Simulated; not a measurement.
# Hf4Ge8, a composed functional: a self-consistent calculation at fixed positions

Program: an electronic-structure code (development build), plane waves with its own PAW datasets. The cell is disordered. It was generated, and needn't be a real material.

## Input

Lengths are in Å, energies in eV and positions fractional. Keys for the starting density, mixing and convergence are left out.

```yaml
crystal:
  lattice:
    - [6.284848, 0.267157, 0.087951]
    - [-0.379196, 5.62377, 1.2987]
    - [-0.764586, 0.834764, 6.694172]
  atoms:
    - { symbol: Hf, position: [0.328779, 0.130291, 0.182174] }
    - { symbol: Hf, position: [0.77565, 0.804389, 0.644934] }
    - { symbol: Hf, position: [0.80004, 0.18185, 0.106948] }
    - { symbol: Hf, position: [0.122714, 0.645445, 0.416937] }
    - { symbol: Ge, position: [0.082784, 0.4478, 0.843026] }
    - { symbol: Ge, position: [0.168393, 0.801252, 0.959999] }
    - { symbol: Ge, position: [0.555295, 0.610336, 0.365498] }
    - { symbol: Ge, position: [0.725583, 0.271886, 0.663367] }
    - { symbol: Ge, position: [0.047847, 0.168663, 0.458875] }
    - { symbol: Ge, position: [0.458191, 0.516449, 0.844493] }
    - { symbol: Ge, position: [0.58457, 0.826234, 0.991414] }
    - { symbol: Ge, position: [0.37076, 0.092743, 0.685183] }
kpoints:
  mp_grid: { grid: [3, 4, 3], shift: [0.5, 0.5, 0.5] }
magnetization:
  spin_polarized: false
scf:
  occupations: { method: gaussian, width: 0.0108 }
  lower_state_search: "off"
hamiltonian:
  pseudopotentials: { kind: paw }
  xc: { exchange: r2scan, correlation: pbesol }
basis:
  ecutwfc: 500
```

## Result

- Free energy: -97443.0312 eV per cell, -8120.2526 eV per atom (its zero depends on the PAW datasets)
- Energy extrapolated to zero smearing: -97443.0311 eV per cell
- Valence electrons: 216
- k-points at the start of the run: 18
- Spin: not polarised

Electrons near each atom are the smooth valence density's integral over a sphere (radii in Å: Hf 1.40, Ge 1.40). The spheres may overlap, only waves up to 11 Å⁻¹ are summed, and the values aren't ionic charges.

| Atom | Electrons |
|---|---|
| Hf 1 | 23.92 |
| Hf 2 | 24.04 |
| Hf 3 | 23.91 |
| Hf 4 | 23.86 |
| Ge 5 | 13.38 |
| Ge 6 | 13.12 |
| Ge 7 | 13.11 |
| Ge 8 | 13.15 |
| Ge 9 | 13.32 |
| Ge 10 | 13.29 |
| Ge 11 | 13.38 |
| Ge 12 | 13.24 |

Long-wave Fourier components of the smooth valence density, as its integral over the cell times exp(-iG·r), in electrons:

| h k l | d, Å | Re | Im |
|---|---|---|---|
| 0 0 1 | 6.337 | 0.10 | 5.62 |
| 1 0 0 | 6.263 | 0.24 | -1.85 |
| 0 1 0 | 5.422 | 9.43 | 0.21 |
| 0 1 1 | 5.085 | -2.67 | -28.2 |
| 1 0 -1 | 4.675 | 0.02 | 0.65 |
| 1 0 1 | 4.263 | -37.1 | -5.82 |
| 1 1 0 | 4.124 | -5.18 | 4.40 |
| 1 -1 0 | 4.074 | -6.49 | 7.94 |
| 1 -1 -1 | 4.074 | -12.9 | -0.08 |
| 1 1 1 | 3.833 | -1.89 | -20.2 |
| 0 1 -1 | 3.554 | 26.6 | -3.34 |
| 0 1 2 | 3.277 | -39.3 | -32.7 |
| 1 1 -1 | 3.173 | 20.1 | 5.05 |
| 0 0 2 | 3.169 | 3.96 | -9.76 |

This state isn't known to be the ground state.
